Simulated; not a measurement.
# V2P2Ge2Si4, PBE: a self-consistent calculation at fixed positions

Program: an electronic-structure code (development build), plane waves with its own PAW datasets. The cell is a stack of two films. It was generated, and needn't be a real material.

## Input

Lengths are in Å, energies in eV and positions fractional. Keys for the starting density, mixing and convergence are left out.

```yaml
crystal:
  lattice:
    - [8.29533, 0.136919, 0.318487]
    - [0.728647, 3.270981, 0.084489]
    - [0.219523, 0.102923, 5.858027]
  atoms:
    - { symbol: V, position: [0.686699, 0.680673, 0.160939] }
    - { symbol: V, position: [0.256791, 0.886689, 0.332666] }
    - { symbol: P, position: [0.359411, 0.808302, 0.01249] }
    - { symbol: P, position: [0.994452, 0.494087, 0.280135] }
    - { symbol: Ge, position: [0.16228, 0.891954, 0.749866] }
    - { symbol: Ge, position: [0.621944, 0.156735, 0.644115] }
    - { symbol: Si, position: [0.881235, 0.106617, 0.918701] }
    - { symbol: Si, position: [0.368505, 0.315351, 0.821274] }
    - { symbol: Si, position: [0.433552, 0.821009, 0.549426] }
    - { symbol: Si, position: [0.897617, 0.051073, 0.433425] }
kpoints:
  mp_grid: { grid: [3, 6, 3], shift: [0.5, 0.0, 0.5] }
magnetization:
  spin_polarized: false
scf:
  occupations: { method: fermi_dirac }
  lower_state_search: "off"
hamiltonian:
  pseudopotentials: { kind: paw }
  xc: pbe
basis:
  ecutwfc: 420
```

## Result

- Free energy: -18458.9085 eV per cell, -1845.8909 eV per atom (its zero depends on the PAW datasets)
- Energy extrapolated to zero smearing: -18458.7681 eV per cell
- Valence electrons: 80
- k-points at the start of the run: 28
- Spin: not polarised

Electrons near each atom are the smooth valence density's integral over a sphere (radii in Å: V 1.40, P 1.39, Ge 1.40, Si 1.40). The spheres may overlap, only waves up to 11 Å⁻¹ are summed, and the values aren't ionic charges.

| Atom | Electrons |
|---|---|
| V 1 | 11.85 |
| V 2 | 12.93 |
| P 3 | 5.79 |
| P 4 | 5.12 |
| Ge 5 | 13.45 |
| Ge 6 | 13.32 |
| Si 7 | 3.18 |
| Si 8 | 4.79 |
| Si 9 | 4.52 |
| Si 10 | 4.05 |

Long-wave Fourier components of the smooth valence density, as its integral over the cell times exp(-iG·r), in electrons:

| h k l | d, Å | Re | Im |
|---|---|---|---|
| 1 0 0 | 8.054 | -6.45 | -5.83 |
| 0 0 1 | 5.843 | -5.85 | 2.40 |
| 1 0 1 | 4.885 | 6.05 | 1.34 |
| 1 0 -1 | 4.587 | -2.35 | 4.85 |
| 2 0 0 | 4.027 | -17.4 | -16.8 |
| 2 0 1 | 3.423 | 9.81 | 11.1 |
| 1 1 0 | 3.296 | 11.9 | -8.68 |
| 0 1 0 | 3.257 | 17.5 | 12.4 |
| 2 0 -1 | 3.218 | -12.2 | -2.60 |
| 1 1 1 | 2.949 | -21.2 | 5.81 |
| 0 0 2 | 2.921 | -17.9 | -7.38 |
| 0 1 1 | 2.887 | 3.77 | 16.5 |
| 2 1 0 | 2.879 | -6.39 | -20.1 |
| 1 0 2 | 2.806 | 15.2 | 17.4 |

This state isn't known to be the ground state.
